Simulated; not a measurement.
# Cl10Sb2, r2SCAN: a self-consistent calculation at fixed positions

Program: an electronic-structure code (development build), plane waves with its own PAW datasets. The cell is disordered. It was generated, and needn't be a real material. It carries a charge of -1 e.

## Input

Lengths are in Å, energies in eV and positions fractional. Keys for the starting density, mixing and convergence are left out.

```yaml
crystal:
  lattice:
    - [6.686969, -0.602252, -0.251808]
    - [0.562824, 7.563172, -0.179061]
    - [0.091399, -0.243898, 7.684108]
  atoms:
    - { symbol: Cl, position: [0.465986, 0.441514, 0.864038] }
    - { symbol: Cl, position: [0.255018, 0.795484, 0.788556] }
    - { symbol: Cl, position: [0.143543, 0.604865, 0.1251] }
    - { symbol: Cl, position: [0.674184, 0.167205, 0.612202] }
    - { symbol: Sb, position: [0.727014, 0.896519, 0.952258] }
    - { symbol: Sb, position: [0.519151, 0.653273, 0.433313] }
    - { symbol: Cl, position: [0.303518, 0.020505, 0.162973] }
    - { symbol: Cl, position: [0.134849, 0.337311, 0.421485] }
    - { symbol: Cl, position: [0.102215, 0.182936, 0.790429] }
    - { symbol: Cl, position: [0.716839, 0.276562, 0.227446] }
    - { symbol: Cl, position: [0.925121, 0.917801, 0.367648] }
    - { symbol: Cl, position: [0.892354, 0.536368, 0.712807] }
kpoints:
  mp_grid: { grid: [3, 3, 3], shift: [0.0, 0.5, 0.0] }
magnetization:
  spin_polarized: false
scf:
  occupations: { method: fermi_dirac, width: 0.1488 }
  lower_state_search: "off"
hamiltonian:
  pseudopotentials: { kind: paw }
  xc: r2scan
total_charge: -1
basis:
  ecutwfc: 500
```

## Result

- Free energy: -23826.6483 eV per cell, -1985.5540 eV per atom (its zero depends on the PAW datasets)
- Energy extrapolated to zero smearing: -23826.1179 eV per cell
- Valence electrons: 101
- k-points at the start of the run: 14
- Spin: not polarised

Electrons near each atom are the smooth valence density's integral over a sphere (radii in Å: Cl 1.28, Sb 1.40). The spheres may overlap, only waves up to 11 Å⁻¹ are summed, and the values aren't ionic charges.

| Atom | Electrons |
|---|---|
| Cl 1 | 5.96 |
| Cl 2 | 5.98 |
| Cl 3 | 5.98 |
| Cl 4 | 5.97 |
| Sb 5 | 12.45 |
| Sb 6 | 12.45 |
| Cl 7 | 5.99 |
| Cl 8 | 5.94 |
| Cl 9 | 5.94 |
| Cl 10 | 6.00 |
| Cl 11 | 5.99 |
| Cl 12 | 5.98 |

Long-wave Fourier components of the smooth valence density, as the integral over the cell of the density times exp(-iG·r), in electrons:

| h k l | d, Å | Re | Im |
|---|---|---|---|
| 0 0 1 | 7.675 | 0.37 | 1.95 |
| 0 1 0 | 7.574 | 0.84 | 7.24 |
| 1 0 0 | 6.716 | -3.85 | 5.92 |
| 0 1 -1 | 5.545 | 9.78 | 4.82 |
| 0 1 1 | 5.249 | 11.8 | 2.53 |
| 1 0 -1 | 5.114 | 4.45 | -2.43 |
| 1 -1 0 | 5.065 | 4.87 | 14.1 |
| 1 0 1 | 4.996 | -0.03 | 0.95 |
| 1 1 0 | 4.986 | 4.30 | 0.54 |
| 1 1 -1 | 4.287 | -7.49 | 15.5 |
| 1 -1 1 | 4.264 | -2.65 | -3.46 |
| 1 -1 -1 | 4.192 | -3.67 | -3.90 |
| 1 1 1 | 4.082 | -7.23 | 9.40 |
| 0 0 2 | 3.837 | -1.19 | 14.0 |

This state isn't known to be the ground state.
